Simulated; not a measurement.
# Na2Se6Y2Zn2, r2SCAN: a self-consistent calculation at fixed positions

Program: an electronic-structure code (development build), plane waves with its own PAW datasets. The cell is a known structure type with other elements put in, then strained and with its atoms displaced. It was generated, and needn't be a real material.

## Input

Lengths are in Å, energies in eV and positions fractional. Keys for the starting density, mixing and convergence are left out.

```yaml
crystal:
  lattice:
    - [3.883883, -0.00412, -0.002523]
    - [1.949809, -7.416862, -0.005682]
    - [0.00666, -0.006109, -10.243656]
  atoms:
    - { symbol: Na, position: [0.783342, 0.505075, 0.746702] }
    - { symbol: Na, position: [0.281236, 0.498385, 0.254741] }
    - { symbol: Se, position: [0.377793, 0.243237, 0.939775] }
    - { symbol: Se, position: [0.613535, 0.765484, 0.444858] }
    - { symbol: Se, position: [0.630374, 0.76083, 0.044699] }
    - { symbol: Se, position: [0.383035, 0.228396, 0.548106] }
    - { symbol: "Y", position: [0.98559, 0.005492, 0.993795] }
    - { symbol: "Y", position: [0.99852, 0.993747, 0.505194] }
    - { symbol: Se, position: [0.070637, 0.893992, 0.76681] }
    - { symbol: Se, position: [0.902241, 0.104421, 0.258218] }
    - { symbol: Zn, position: [0.473059, 0.089655, 0.746179] }
    - { symbol: Zn, position: [0.560049, 0.910924, 0.258662] }
kpoints:
  mp_grid: { grid: [5, 3, 2], shift: [0.5, 0.5, 0.0] }
magnetization:
  spin_polarized: false
scf:
  occupations: { method: fermi_dirac }
  lower_state_search: "off"
hamiltonian:
  pseudopotentials: { kind: paw }
  xc: r2scan
basis:
  ecutwfc: 500
```

## Result

- Free energy: -50232.0217 eV per cell, -4186.0018 eV per atom (its zero depends on the PAW datasets)
- Energy extrapolated to zero smearing: -50232.0217 eV per cell
- Valence electrons: 160
- k-points at the start of the run: 16
- Spin: not polarised

Electrons near each atom are the smooth valence density's integral over a sphere (radii in Å: Na 1.40, Se 1.40, Y 1.40, Zn 1.40). The spheres may overlap, only waves up to 11 Å⁻¹ are summed, and the values aren't ionic charges.

| Atom | Electrons |
|---|---|
| Na 1 | 8.09 |
| Na 2 | 8.09 |
| Se 3 | 15.30 |
| Se 4 | 15.38 |
| Se 5 | 15.22 |
| Se 6 | 15.33 |
| Y 7 | 9.14 |
| Y 8 | 9.14 |
| Se 9 | 15.40 |
| Se 10 | 15.37 |
| Zn 11 | 11.75 |
| Zn 12 | 11.79 |

Long-wave Fourier components of the smooth valence density, as its integral over the cell times exp(-iG·r), in electrons:

| h k l | d, Å | Re | Im |
|---|---|---|---|
| 0 0 1 | 10.244 | -0.54 | 1.43 |
| 0 1 0 | 7.415 | 49.8 | 0.35 |
| 0 1 1 | 6.010 | 10.6 | 1.71 |
| 0 1 -1 | 6.003 | -13.4 | 0.65 |
| 0 0 2 | 5.122 | -3.05 | 8.37 |
| 0 1 2 | 4.216 | -5.62 | 4.30 |
| 0 1 -2 | 4.212 | -2.89 | -2.50 |
| 1 1 0 | 3.759 | -17.7 | 5.07 |
| 1 0 0 | 3.755 | -19.4 | 4.62 |
| 0 2 0 | 3.707 | -7.37 | -0.53 |
| 1 1 1 | 3.531 | -3.75 | -1.66 |
| 1 1 -1 | 3.527 | 6.22 | 3.90 |
| 1 0 1 | 3.527 | 16.4 | 3.77 |
| 1 0 -1 | 3.525 | -11.5 | -2.79 |

This state isn't known to be the ground state.
